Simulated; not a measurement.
# TiCrSe2, r2SCAN0: a self-consistent calculation at fixed positions

Program: an electronic-structure code (development build), plane waves with its own PAW datasets. The cell is a known structure type with other elements put in, then strained and with its atoms displaced. It was generated, and needn't be a real material.

## Input

Lengths are in Å, energies in eV and positions fractional. Keys for the starting density, mixing and convergence are left out.

```yaml
crystal:
  lattice:
    - [1.751655, 3.052983, -0.064226]
    - [-1.764924, 3.060644, -0.045905]
    - [-1.79624, 0.898734, 6.706156]
  atoms:
    - { symbol: Ti, position: [0.151525, 0.694955, 0.446176], spin: 1.0 }
    - { symbol: Cr, position: [0.998981, 0.000754, 0.010597], spin: 3.0 }
    - { symbol: Se, position: [0.31825, 0.440134, 0.842004] }
    - { symbol: Se, position: [0.70116, 0.531094, 0.199501] }
kpoints:
  mp_grid: { grid: [6, 6, 3], shift: [0, 0, 0] }
magnetization:
  spin_polarized: true
scf:
  occupations: { method: fermi_dirac }
hamiltonian:
  pseudopotentials: { kind: paw }
  xc: r2scan0
basis:
  ecutwfc: 500
```

## Result

- Free energy: -16840.7823 eV per cell, -4210.1956 eV per atom (its zero depends on the PAW datasets)
- Energy extrapolated to zero smearing: -16840.7818 eV per cell
- Valence electrons: 58
- k-points at the start of the run: 56
- Spin: collinear
- Total spin moment of the cell: about 6.0 μB

Electrons near each atom are the smooth valence density's integral over a sphere (radii in Å: Ti 1.40, Cr 1.40, Se 1.40). The spheres may overlap, only waves up to 11 Å⁻¹ are summed, and the values aren't ionic charges. The spin moments are the program's own, from other spheres that don't overlap.

| Atom | Electrons | Spin moment, μB |
|---|---|---|
| Ti 1 | 10.79 | 1.72 |
| Cr 2 | 14.04 | 2.87 |
| Se 3 | 15.52 | -0.09 |
| Se 4 | 15.58 | -0.05 |

Long-wave Fourier components of the smooth valence density, as its integral over the cell times exp(-iG·r), in electrons:

| h k l | d, Å | Re | Im |
|---|---|---|---|
| 0 0 1 | 6.712 | 15.2 | -5.96 |
| 0 0 2 | 3.356 | 1.99 | 7.42 |
| 1 1 0 | 3.037 | 15.5 | 6.16 |
| 0 1 1 | 3.015 | 10.5 | -6.24 |
| 1 0 0 | 2.995 | 5.78 | -5.43 |
| 1 0 -1 | 2.934 | -14.2 | 6.09 |
| 0 1 0 | 2.930 | -13.7 | 4.84 |
| 1 1 1 | 2.894 | -11.0 | -5.59 |
| 1 1 -1 | 2.655 | 21.8 | -0.29 |
| 0 1 2 | 2.601 | 18.8 | -0.55 |
| 1 0 1 | 2.572 | 16.3 | 0.65 |
| 1 0 -2 | 2.460 | -1.66 | -6.91 |
| 0 1 -1 | 2.444 | -4.20 | -8.40 |
| 1 1 2 | 2.392 | -7.50 | 8.46 |

This state isn't known to be the ground state.
